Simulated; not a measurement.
# LiBa2OsO5, a composed functional: a self-consistent calculation at fixed positions

Program: an electronic-structure code (development build), plane waves with its own PAW datasets. The cell is a crystal's, with a point defect. It was generated, and needn't be a real material.

## Input

Lengths are in Å, energies in eV and positions fractional. Keys for the starting density, mixing and convergence are left out.

```yaml
crystal:
  lattice:
    - [0.031845, 3.986572, 3.952138]
    - [4.098641, -0.041882, 4.025865]
    - [4.078396, 4.040054, -0.021638]
  atoms:
    - { symbol: Li, position: [0.450929, 0.542227, 0.502022] }
    - { symbol: Ba, position: [0.223053, 0.204242, 0.286094] }
    - { symbol: Ba, position: [0.773968, 0.70307, 0.780642] }
    - { symbol: Os, position: [0.028414, 0.002027, 0.005941] }
    - { symbol: O, position: [0.30712, 0.725802, 0.226683] }
    - { symbol: O, position: [0.24275, 0.764453, 0.760261] }
    - { symbol: O, position: [0.752517, 0.242692, 0.768888] }
    - { symbol: O, position: [0.236343, 0.262087, 0.770228] }
    - { symbol: O, position: [0.746407, 0.764961, 0.23834] }
kpoints:
  mp_grid: { grid: [3, 2, 3], shift: [0, 0, 0] }
magnetization:
  spin_polarized: false
scf:
  occupations: { method: fermi_dirac, width: 0.0237 }
hamiltonian:
  pseudopotentials: { kind: paw }
  xc: { exchange: pbesol, correlation: pbesol, exx: { coeff: 0.132 } }
basis:
  ecutwfc: 420
```

## Result

The hybrid ran on the mesh above. Its free energy and density were then corrected to a 4×4×4 mesh, by adding the change that a PBEsol run showed between the two meshes.

- Free energy: -26039.6442 eV per cell, -2893.2938 eV per atom (its zero depends on the PAW datasets)
- Valence electrons: 69
- k-points at the start of the run: 10
- Spin: not polarised

Electrons near each atom are the smooth valence density's integral over a sphere (radii in Å: Li 1.40, Ba 1.40, Os 1.40, O 0.95). The spheres may overlap, only waves up to 11 Å⁻¹ are summed, and the values aren't ionic charges.

| Atom | Electrons |
|---|---|
| Li 1 | 3.98 |
| Ba 2 | 7.41 |
| Ba 3 | 7.42 |
| Os 4 | 15.17 |
| O 5 | 5.67 |
| O 6 | 5.62 |
| O 7 | 5.59 |
| O 8 | 5.68 |
| O 9 | 5.58 |

Long-wave Fourier components of the smooth valence density, as its integral over the cell times exp(-iG·r), in electrons:

| h k l | d, Å | Re | Im |
|---|---|---|---|
| 0 1 0 | 4.712 | 9.94 | 5.98 |
| 0 0 1 | 4.681 | 12.5 | 5.10 |
| 1 1 1 | 4.646 | 7.95 | 2.65 |
| 1 0 0 | 4.598 | 10.4 | -7.87 |
| 0 1 1 | 4.072 | 18.2 | -1.33 |
| 1 0 1 | 4.033 | 7.82 | 2.32 |
| 1 1 0 | 3.999 | 8.34 | -5.93 |
| 0 1 -1 | 2.874 | 2.70 | 2.41 |
| 1 2 1 | 2.872 | 11.7 | 2.12 |
| 1 1 2 | 2.870 | 11.8 | -2.40 |
| 1 -1 0 | 2.861 | 12.1 | 0.96 |
| 1 0 -1 | 2.835 | 11.2 | -2.11 |
| 2 1 1 | 2.807 | 2.42 | -0.10 |
| 0 2 1 | 2.462 | 2.36 | -3.64 |

This state isn't known to be the ground state.
